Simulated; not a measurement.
# Ni3Ga, a composed functional: a self-consistent calculation at fixed positions

Program: an electronic-structure code (development build), plane waves with its own PAW datasets. The cell is a known structure type with other elements put in, at an estimated volume. It was generated, and needn't be a real material.

## Input

Lengths are in Å, energies in eV and positions fractional. Keys for the starting density, mixing and convergence are left out.

```yaml
crystal:
  lattice:
    - [0.0, 2.82054485, 2.82054485]
    - [2.82054485, 0.0, 2.82054485]
    - [2.82054485, 2.82054485, 0.0]
  atoms:
    - { symbol: Ni, position: [0.5, 0.5, 0.5], spin: 2.0 }
    - { symbol: Ga, position: [0.0, 0.0, 0.0], spin: 0.0 }
    - { symbol: Ni, position: [0.25, 0.25, 0.25], spin: 2.0 }
    - { symbol: Ni, position: [0.75, 0.75, 0.75], spin: 2.0 }
kpoints:
  mp_grid: { grid: [6, 6, 6], shift: [0, 0, 0] }
magnetization:
  spin_polarized: true
scf:
  occupations: { method: fermi_dirac }
hamiltonian:
  pseudopotentials: { kind: paw }
  xc:
    exchange: hjs_pbesol
    correlation: pbesol
    exx: { coeff: 0.216, omega: 0.285 }
basis:
  ecutwfc: 420
```

## Result

- Free energy: -21189.9061 eV per cell, -5297.4765 eV per atom (its zero depends on the PAW datasets)
- Energy extrapolated to zero smearing: -21189.8848 eV per cell
- Valence electrons: 67
- k-points at the start of the run: 16
- Spin: collinear
- Total spin moment of the cell: about 1.8 μB

Electrons near each atom are the smooth valence density's integral over a sphere (radii in Å: Ni 1.38, Ga 1.40). The spheres may overlap, only waves up to 11 Å⁻¹ are summed, and the values aren't ionic charges. The spin moments are the program's own, from other spheres that don't overlap.

| Atom | Electrons | Spin moment, μB |
|---|---|---|
| Ni 1 | 17.88 | 0.74 |
| Ga 2 | 12.46 | -0.01 |
| Ni 3 | 17.96 | 0.61 |
| Ni 4 | 17.96 | 0.61 |

Long-wave Fourier components of the smooth valence density, as the integral over the cell of the density times exp(-iG·r), in electrons:

| h k l | d, Å | Re | Im |
|---|---|---|---|
| 1 1 1 | 3.257 | -4.67 | 0.00 |
| 0 0 1 | 3.257 | -4.67 | 0.00 |
| 0 1 0 | 3.257 | -4.67 | 0.00 |
| 1 0 0 | 3.257 | -4.67 | 0.00 |
| 0 1 1 | 2.821 | -4.44 | 0.00 |
| 1 0 1 | 2.821 | -4.53 | 0.00 |
| 1 1 0 | 2.821 | -4.44 | 0.00 |
| 1 1 2 | 1.994 | 38.3 | 0.00 |
| 1 -1 0 | 1.994 | 38.3 | 0.00 |
| 0 1 -1 | 1.994 | 38.3 | 0.00 |
| 1 0 -1 | 1.994 | 38.3 | 0.00 |
| 1 2 1 | 1.994 | 38.3 | 0.00 |
| 2 1 1 | 1.994 | 38.3 | 0.00 |
| 0 2 1 | 1.701 | -3.03 | 0.00 |

This state isn't known to be the ground state.
